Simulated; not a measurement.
# TlRb2P6Mo, PBE with spin-orbit coupling: a self-consistent calculation at fixed positions

Program: an electronic-structure code (development build), plane waves with its own PAW datasets. The cell is a known structure type with other elements put in, at an estimated volume. It was generated, and needn't be a real material.

## Input

Lengths are in Å, energies in eV and positions fractional. Keys for the starting density, mixing and convergence are left out.

```yaml
crystal:
  lattice:
    - [0.0, 4.968498, 4.968498]
    - [4.968498, 0.0, 4.968498]
    - [4.968498, 4.968498, 0.0]
  atoms:
    - { symbol: Tl, position: [0.5, 0.5, 0.5] }
    - { symbol: Rb, position: [0.25, 0.25, 0.25] }
    - { symbol: Rb, position: [0.75, 0.75, 0.75] }
    - { symbol: P, position: [0.782, 0.218, 0.218] }
    - { symbol: P, position: [0.218, 0.782, 0.218] }
    - { symbol: P, position: [0.218, 0.782, 0.782] }
    - { symbol: P, position: [0.782, 0.218, 0.782] }
    - { symbol: P, position: [0.218, 0.218, 0.782] }
    - { symbol: P, position: [0.782, 0.782, 0.218] }
    - { symbol: Mo, position: [0.0, 0.0, 0.0] }
kpoints:
  mp_grid: { grid: [3, 3, 3], shift: [0.0, 0.0, 0.0] }
magnetization:
  noncollinear: true
  spin_orbit: true
scf:
  occupations: { method: fermi_dirac }
hamiltonian:
  pseudopotentials: { kind: paw_fr }
  xc: pbe
basis:
  ecutwfc: 420
```

## Result

- Free energy: -27500.0339 eV per cell, -2750.0034 eV per atom (its zero depends on the PAW datasets)
- Energy extrapolated to zero smearing: -27499.8733 eV per cell
- Valence electrons: 75
- k-points at the start of the run: 4
- Spin: spinor wavefunctions, with every site's spin moment under 0.01 μB

Electrons near each atom are the smooth valence density's integral over a sphere (radii in Å: Tl 1.40, Rb 1.40, P 1.39, Mo 1.40). The spheres may overlap, only waves up to 11 Å⁻¹ are summed, and the values aren't ionic charges.

| Atom | Electrons |
|---|---|
| Tl 1 | 11.33 |
| Rb 2 | 7.47 |
| Rb 3 | 7.47 |
| P 4 | 4.53 |
| P 5 | 4.53 |
| P 6 | 4.53 |
| P 7 | 4.53 |
| P 8 | 4.53 |
| P 9 | 4.53 |
| Mo 10 | 14.08 |

Long-wave Fourier components of the smooth valence density, as its integral over the cell times exp(-iG·r), in electrons:

| h k l | d, Å | Re | Im |
|---|---|---|---|
| 0 0 1 | 5.737 | 5.59 | 0.00 |
| 0 1 0 | 5.737 | 5.59 | 0.00 |
| 1 0 0 | 5.737 | 5.59 | 0.00 |
| 1 1 1 | 5.737 | 5.59 | 0.00 |
| 0 1 1 | 4.968 | 15.6 | 0.00 |
| 1 0 1 | 4.968 | 15.6 | 0.00 |
| 1 1 0 | 4.968 | 15.6 | 0.00 |
| 0 1 -1 | 3.513 | 22.9 | 0.00 |
| 1 0 -1 | 3.513 | 22.9 | 0.00 |
| 1 1 2 | 3.513 | 22.9 | 0.00 |
| 1 2 1 | 3.513 | 22.9 | 0.00 |
| 1 -1 0 | 3.513 | 22.9 | 0.00 |
| 2 1 1 | 3.513 | 22.9 | 0.00 |
| 0 1 2 | 2.996 | 0.24 | 0.00 |

This state isn't known to be the ground state.
